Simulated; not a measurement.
# CuPtO2, PBE +U: a self-consistent calculation at fixed positions

Program: an electronic-structure code (development build), plane waves with its own PAW datasets. The cell is a known structure type with other elements put in, then strained and with its atoms displaced. It was generated, and needn't be a real material.

## Input

Lengths are in Å, energies in eV and positions fractional. Keys for the starting density, mixing and convergence are left out.

```yaml
crystal:
  lattice:
    - [-0.007397, 3.049381, -0.097672]
    - [2.734088, -1.531782, 0.070109]
    - [1.424189, 0.189483, -5.633216]
  atoms:
    - { symbol: Cu, position: [0.516309, 0.010144, 0.494537], spin: 1.0 }
    - { symbol: Pt, position: [0.984401, 0.982663, 0.00209] }
    - { symbol: O, position: [0.446582, 0.856795, 0.852305] }
    - { symbol: O, position: [0.569249, 0.1779, 0.147835] }
kpoints:
  mp_grid: { grid: [7, 7, 3], shift: [0.0, 0.0, 0.0] }
magnetization:
  spin_polarized: true
scf:
  occupations: { method: cold, width: 0.0969 }
hamiltonian:
  pseudopotentials: { kind: paw }
  xc: pbe
  hubbard:
    projectors: all-electron-ortho-atomic
    sites:
      - { species: Cu, l: d, u_eff: 2.52 }
      - { species: O, l: p, u_eff: 0.0 }
    v: [{ species: [Cu, O], l: [d, p], v: 1.35, r_cut: 2.36 }]
basis:
  ecutwfc: 420
```

## Result

- Free energy: -20276.3274 eV per cell, -5069.0818 eV per atom (its zero depends on the PAW datasets)
- Energy extrapolated to zero smearing: -20276.3273 eV per cell
- Valence electrons: 49
- k-points at the start of the run: 74
- Spin: collinear
- Total spin moment of the cell: about 0.4 μB

Electrons near each atom are the smooth valence density's integral over a sphere (radii in Å: Cu 1.40, Pt 1.40, O 0.95). The spheres may overlap, only waves up to 11 Å⁻¹ are summed, and the values aren't ionic charges. The spin moments are the program's own, from other spheres that don't overlap.

| Atom | Electrons | Spin moment, μB |
|---|---|---|
| Cu 1 | 18.50 | 0.01 |
| Pt 2 | 18.34 | 0.14 |
| O 3 | 5.94 | 0.06 |
| O 4 | 5.89 | 0.06 |

Long-wave Fourier components of the smooth valence density, as its integral over the cell times exp(-iG·r), in electrons:

| h k l | d, Å | Re | Im |
|---|---|---|---|
| 0 0 1 | 5.635 | 4.43 | -0.80 |
| 0 0 2 | 2.817 | 21.8 | 0.73 |
| 1 -1 0 | 2.664 | -10.6 | 0.05 |
| 0 1 1 | 2.655 | -7.12 | 1.62 |
| 0 1 0 | 2.652 | 27.3 | -0.31 |
| 1 0 0 | 2.617 | -11.5 | 2.67 |
| 1 0 1 | 2.549 | 20.6 | -0.06 |
| 1 -1 -1 | 2.468 | 21.9 | -0.93 |
| 1 -1 1 | 2.353 | 14.1 | -0.66 |
| 1 0 -1 | 2.229 | 14.0 | -0.54 |
| 0 1 2 | 2.212 | 13.3 | 1.40 |
| 0 1 -1 | 2.206 | 1.80 | 1.39 |
| 1 0 2 | 2.110 | -0.79 | 0.69 |
| 1 -1 -2 | 1.998 | -0.16 | 1.62 |

This state isn't known to be the ground state.
